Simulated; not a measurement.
# InDyPd2, PBE: a self-consistent calculation at fixed positions

Program: an electronic-structure code (development build), plane waves with its own PAW datasets. The cell is a known structure type with other elements put in, then strained and with its atoms displaced. It was generated, and needn't be a real material.

## Input

Lengths are in Å, energies in eV and positions fractional. Keys for the starting density, mixing and convergence are left out.

```yaml
crystal:
  lattice:
    - [0.092021, 3.321064, 3.392299]
    - [3.420668, 0.075005, 3.409315]
    - [3.462778, 3.38019, 0.032895]
  atoms:
    - { symbol: In, position: [0.596674, 0.540696, 0.416932] }
    - { symbol: Dy, position: [0.076504, 0.988506, 0.895178] }
    - { symbol: Pd, position: [0.261855, 0.236979, 0.24206] }
    - { symbol: Pd, position: [0.770197, 0.724048, 0.834017] }
kpoints:
  mp_grid: { grid: [5, 5, 5], shift: [0.5, 0.5, 0.0] }
magnetization:
  spin_polarized: false
scf:
  occupations: { method: fermi_dirac }
  lower_state_search: "off"
hamiltonian:
  pseudopotentials: { kind: paw }
  xc: pbe
basis:
  ecutwfc: 420
```

## Result

- Free energy: -30146.2403 eV per cell, -7536.5601 eV per atom (its zero depends on the PAW datasets)
- Energy extrapolated to zero smearing: -30145.8423 eV per cell
- Valence electrons: 69
- k-points at the start of the run: 63
- Spin: not polarised

Electrons near each atom are the smooth valence density's integral over a sphere (radii in Å: In 1.40, Dy 1.40, Pd 1.40). The spheres may overlap, only waves up to 11 Å⁻¹ are summed, and the values aren't ionic charges.

| Atom | Electrons |
|---|---|
| In 1 | 11.82 |
| Dy 2 | 18.16 |
| Pd 3 | 17.44 |
| Pd 4 | 17.56 |

Long-wave Fourier components of the smooth valence density, as its integral over the cell times exp(-iG·r), in electrons:

| h k l | d, Å | Re | Im |
|---|---|---|---|
| 1 1 1 | 3.961 | -1.63 | 8.45 |
| 0 0 1 | 3.910 | 11.5 | 2.65 |
| 0 1 0 | 3.844 | 4.80 | 3.23 |
| 1 0 0 | 3.819 | 6.31 | -1.70 |
| 0 1 1 | 3.393 | -6.27 | 14.3 |
| 1 1 0 | 3.384 | -7.46 | -12.4 |
| 1 0 1 | 3.311 | -1.01 | 9.68 |
| 1 1 2 | 2.419 | 26.8 | 2.35 |
| 1 2 1 | 2.414 | 33.3 | -1.79 |
| 1 0 -1 | 2.379 | 24.7 | -12.3 |
| 2 1 1 | 2.372 | 30.4 | -12.7 |
| 0 1 -1 | 2.362 | 29.1 | -3.64 |
| 1 -1 0 | 2.324 | 31.7 | -11.3 |
| 1 2 2 | 2.073 | 7.41 | 5.32 |

This state isn't known to be the ground state.
